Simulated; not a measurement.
# NaFeZr2P11, r2SCAN: a self-consistent calculation at fixed positions

Program: an electronic-structure code (development build), plane waves with its own PAW datasets. The cell is a known structure type with other elements put in, at an estimated volume. It was generated, and needn't be a real material.

## Input

Lengths are in Å, energies in eV and positions fractional. Keys for the starting density, mixing and convergence are left out.

```yaml
crystal:
  lattice:
    - [5.057517, 3.756471, 0.0]
    - [5.057517, -3.756471, 0.0]
    - [3.822488, 0.0, -7.761485]
  atoms:
    - { symbol: Na, position: [0.0, 0.0, 0.0] }
    - { symbol: Fe, position: [0.0, 0.0, 0.5] }
    - { symbol: Zr, position: [0.50364, 0.50364, 0.76538] }
    - { symbol: Zr, position: [0.49636, 0.49636, 0.23462] }
    - { symbol: P, position: [0.5, 0.5, 0.5] }
    - { symbol: P, position: [0.3301, 0.6699, 0.0] }
    - { symbol: P, position: [0.6699, 0.3301, 0.0] }
    - { symbol: P, position: [0.2504, 0.2504, 0.3503] }
    - { symbol: P, position: [0.7496, 0.7496, 0.6497] }
    - { symbol: P, position: [0.2665, 0.2665, 0.8906] }
    - { symbol: P, position: [0.7335, 0.7335, 0.1094] }
    - { symbol: P, position: [0.2219, 0.8067, 0.6905] }
    - { symbol: P, position: [0.1933, 0.7781, 0.3095] }
    - { symbol: P, position: [0.7781, 0.1933, 0.3095] }
    - { symbol: P, position: [0.8067, 0.2219, 0.6905] }
kpoints:
  mp_grid: { grid: [3, 3, 3], shift: [0.0, 0.0, 0.0] }
magnetization:
  spin_polarized: false
scf:
  occupations: { method: gaussian, width: 0.1014 }
  lower_state_search: "off"
hamiltonian:
  pseudopotentials: { kind: paw }
  xc: r2scan
basis:
  ecutwfc: 500
```

## Result

- Free energy: -22699.0194 eV per cell, -1513.2680 eV per atom (its zero depends on the PAW datasets)
- Energy extrapolated to zero smearing: -22698.9826 eV per cell
- Valence electrons: 104
- k-points at the start of the run: 10
- Spin: not polarised

Electrons near each atom are the smooth valence density's integral over a sphere (radii in Å: Na 1.40, Fe 1.40, Zr 1.40, P 1.39). The spheres may overlap, only waves up to 11 Å⁻¹ are summed, and the values aren't ionic charges.

| Atom | Electrons |
|---|---|
| Na 1 | 8.78 |
| Fe 2 | 16.30 |
| Zr 3 | 11.57 |
| Zr 4 | 11.57 |
| P 5 | 4.59 |
| P 6 | 4.57 |
| P 7 | 4.57 |
| P 8 | 4.45 |
| P 9 | 4.45 |
| P 10 | 4.50 |
| P 11 | 4.50 |
| P 12 | 4.44 |
| P 13 | 4.44 |
| P 14 | 4.44 |
| P 15 | 4.44 |

Long-wave Fourier components of the smooth valence density, as its integral over the cell times exp(-iG·r), in electrons:

| h k l | d, Å | Re | Im |
|---|---|---|---|
| 0 0 1 | 7.761 | -4.94 | 0.00 |
| 0 1 0 | 5.787 | -1.28 | 0.00 |
| 1 0 0 | 5.787 | -1.28 | 0.00 |
| 0 1 1 | 5.430 | -11.3 | 0.00 |
| 1 0 1 | 5.430 | -11.3 | 0.00 |
| 1 1 1 | 4.995 | -4.91 | 0.00 |
| 1 1 0 | 4.537 | 47.7 | 0.00 |
| 0 1 -1 | 4.117 | -7.75 | 0.00 |
| 1 0 -1 | 4.117 | -7.75 | 0.00 |
| 1 1 2 | 3.929 | 3.57 | 0.00 |
| 0 0 2 | 3.881 | 4.58 | 0.00 |
| 1 -1 0 | 3.756 | 36.4 | 0.00 |
| 0 1 2 | 3.748 | 37.6 | 0.00 |
| 1 0 2 | 3.748 | 37.6 | 0.00 |

This state isn't known to be the ground state.
